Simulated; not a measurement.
# Te4Au2Cl2, PBE: a self-consistent calculation at fixed positions

Program: an electronic-structure code (development build), plane waves with its own PAW datasets. The cell is strained, with displaced atoms. It was generated, and needn't be a real material.

## Input

Lengths are in Å, energies in eV and positions fractional. Keys for the starting density, mixing and convergence are left out.

```yaml
crystal:
  lattice:
    - [4.118141, 0.008235, -0.013571]
    - [2.046916, -6.110203, -0.004934]
    - [0.029616, 0.002737, -9.033748]
  atoms:
    - { symbol: Te, position: [0.641886, 0.767778, 0.950216] }
    - { symbol: Te, position: [0.382574, 0.206866, 0.45709] }
    - { symbol: Te, position: [0.360208, 0.197773, 0.044041] }
    - { symbol: Te, position: [0.621657, 0.789031, 0.535454] }
    - { symbol: Au, position: [0.065222, 0.839366, 0.743528] }
    - { symbol: Au, position: [0.916066, 0.170317, 0.247641] }
    - { symbol: Cl, position: [0.866048, 0.329137, 0.747302] }
    - { symbol: Cl, position: [0.149966, 0.702959, 0.257885] }
kpoints:
  mp_grid: { grid: [5, 3, 2], shift: [0.5, 0.0, 0.0] }
magnetization:
  spin_polarized: false
scf:
  occupations: { method: fermi_dirac }
  lower_state_search: "off"
hamiltonian:
  pseudopotentials: { kind: paw }
  xc: pbe
basis:
  ecutwfc: 420
```

## Result

- Free energy: -56379.1373 eV per cell, -7047.3922 eV per atom (its zero depends on the PAW datasets)
- Energy extrapolated to zero smearing: -56379.1240 eV per cell
- Valence electrons: 116
- k-points at the start of the run: 16
- Spin: not polarised

Electrons near each atom are the smooth valence density's integral over a sphere (radii in Å: Te 1.40, Au 1.40, Cl 1.28). The spheres may overlap, only waves up to 11 Å⁻¹ are summed, and the values aren't ionic charges.

| Atom | Electrons |
|---|---|
| Te 1 | 13.95 |
| Te 2 | 14.01 |
| Te 3 | 13.99 |
| Te 4 | 13.99 |
| Au 5 | 17.78 |
| Au 6 | 17.81 |
| Cl 7 | 6.12 |
| Cl 8 | 6.13 |

Long-wave Fourier components of the smooth valence density, as its integral over the cell times exp(-iG·r), in electrons:

| h k l | d, Å | Re | Im |
|---|---|---|---|
| 0 0 1 | 9.034 | -1.27 | -0.17 |
| 0 1 0 | 6.114 | 25.2 | 0.67 |
| 0 1 -1 | 5.065 | 29.1 | 0.43 |
| 0 1 1 | 5.062 | -31.3 | -1.83 |
| 0 0 2 | 4.517 | 0.89 | 0.39 |
| 1 0 0 | 3.907 | 0.20 | 1.47 |
| 1 1 0 | 3.898 | -10.9 | -2.00 |
| 0 1 -2 | 3.634 | 0.38 | 2.22 |
| 0 1 2 | 3.632 | -3.14 | -0.96 |
| 1 0 1 | 3.595 | -1.34 | 1.39 |
| 1 1 1 | 3.587 | -2.46 | -3.46 |
| 1 0 -1 | 3.578 | 4.65 | -1.07 |
| 1 1 -1 | 3.571 | 0.35 | -1.04 |
| 0 2 0 | 3.057 | -49.8 | -2.35 |

This state isn't known to be the ground state.
